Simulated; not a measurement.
# Ga8Y4, LDA: a self-consistent calculation at fixed positions

Program: an electronic-structure code (development build), plane waves with its own PAW datasets. The cell is strained, with displaced atoms. It was generated, and needn't be a real material.

## Input

Lengths are in Å, energies in eV and positions fractional. Keys for the starting density, mixing and convergence are left out.

```yaml
crystal:
  lattice:
    - [6.195073, 3.615913, 0.015477]
    - [-2.087107, 3.654161, -0.014126]
    - [2.08289, 3.61987, 8.345723]
  atoms:
    - { symbol: Ga, position: [0.078723, 0.380219, 0.251926] }
    - { symbol: Ga, position: [0.525955, 0.888084, 0.24512] }
    - { symbol: Ga, position: [0.277457, 0.614329, 0.76677] }
    - { symbol: Ga, position: [0.793519, 0.133995, 0.745565] }
    - { symbol: Ga, position: [0.211231, 0.888097, 0.246452] }
    - { symbol: Ga, position: [0.712576, 0.352863, 0.242736] }
    - { symbol: Ga, position: [0.484806, 0.159101, 0.729706] }
    - { symbol: Ga, position: [0.959627, 0.610412, 0.727616] }
    - { symbol: "Y", position: [0.99184, 0.996972, 0.004718] }
    - { symbol: "Y", position: [0.490194, 0.487975, 0.010581] }
    - { symbol: "Y", position: [0.266445, 0.25522, 0.505354] }
    - { symbol: "Y", position: [0.738179, 0.726741, 0.494002] }
kpoints:
  mp_grid: { grid: [3, 5, 2], shift: [0.5, 0.0, 0.0] }
magnetization:
  spin_polarized: false
scf:
  occupations: { method: fermi_dirac }
  lower_state_search: "off"
hamiltonian:
  pseudopotentials: { kind: paw }
  xc: lda
basis:
  ecutwfc: 420
```

## Result

- Free energy: -44645.8247 eV per cell, -3720.4854 eV per atom (its zero depends on the PAW datasets)
- Energy extrapolated to zero smearing: -44645.7453 eV per cell
- Valence electrons: 148
- k-points at the start of the run: 16
- Spin: not polarised

Electrons near each atom are the smooth valence density's integral over a sphere (radii in Å: Ga 1.40, Y 1.40). The spheres may overlap, only waves up to 11 Å⁻¹ are summed, and the values aren't ionic charges.

| Atom | Electrons |
|---|---|
| Ga 1 | 12.36 |
| Ga 2 | 12.43 |
| Ga 3 | 12.26 |
| Ga 4 | 12.44 |
| Ga 5 | 12.54 |
| Ga 6 | 12.27 |
| Ga 7 | 12.37 |
| Ga 8 | 12.33 |
| Y 9 | 8.82 |
| Y 10 | 8.87 |
| Y 11 | 8.87 |
| Y 12 | 8.86 |

Long-wave Fourier components of the smooth valence density, as its integral over the cell times exp(-iG·r), in electrons:

| h k l | d, Å | Re | Im |
|---|---|---|---|
| 0 0 1 | 8.345 | -1.29 | -1.25 |
| 1 0 1 | 6.600 | -4.01 | 0.80 |
| 1 0 0 | 6.580 | -1.98 | -2.18 |
| 1 0 2 | 4.405 | 1.95 | 2.56 |
| 1 0 -1 | 4.387 | 4.78 | -3.48 |
| 0 0 2 | 4.172 | -55.1 | -7.18 |
| 0 1 0 | 4.087 | -2.58 | -5.55 |
| 0 1 1 | 4.074 | 2.43 | -4.12 |
| 1 1 1 | 3.644 | -12.3 | 2.38 |
| 1 -1 0 | 3.615 | -16.4 | -0.40 |
| 2 0 1 | 3.586 | -14.9 | 2.75 |
| 0 1 -1 | 3.367 | -0.71 | 5.47 |
| 0 1 2 | 3.345 | -2.98 | 3.15 |
| 1 1 0 | 3.344 | 0.67 | 5.85 |

This state isn't known to be the ground state.
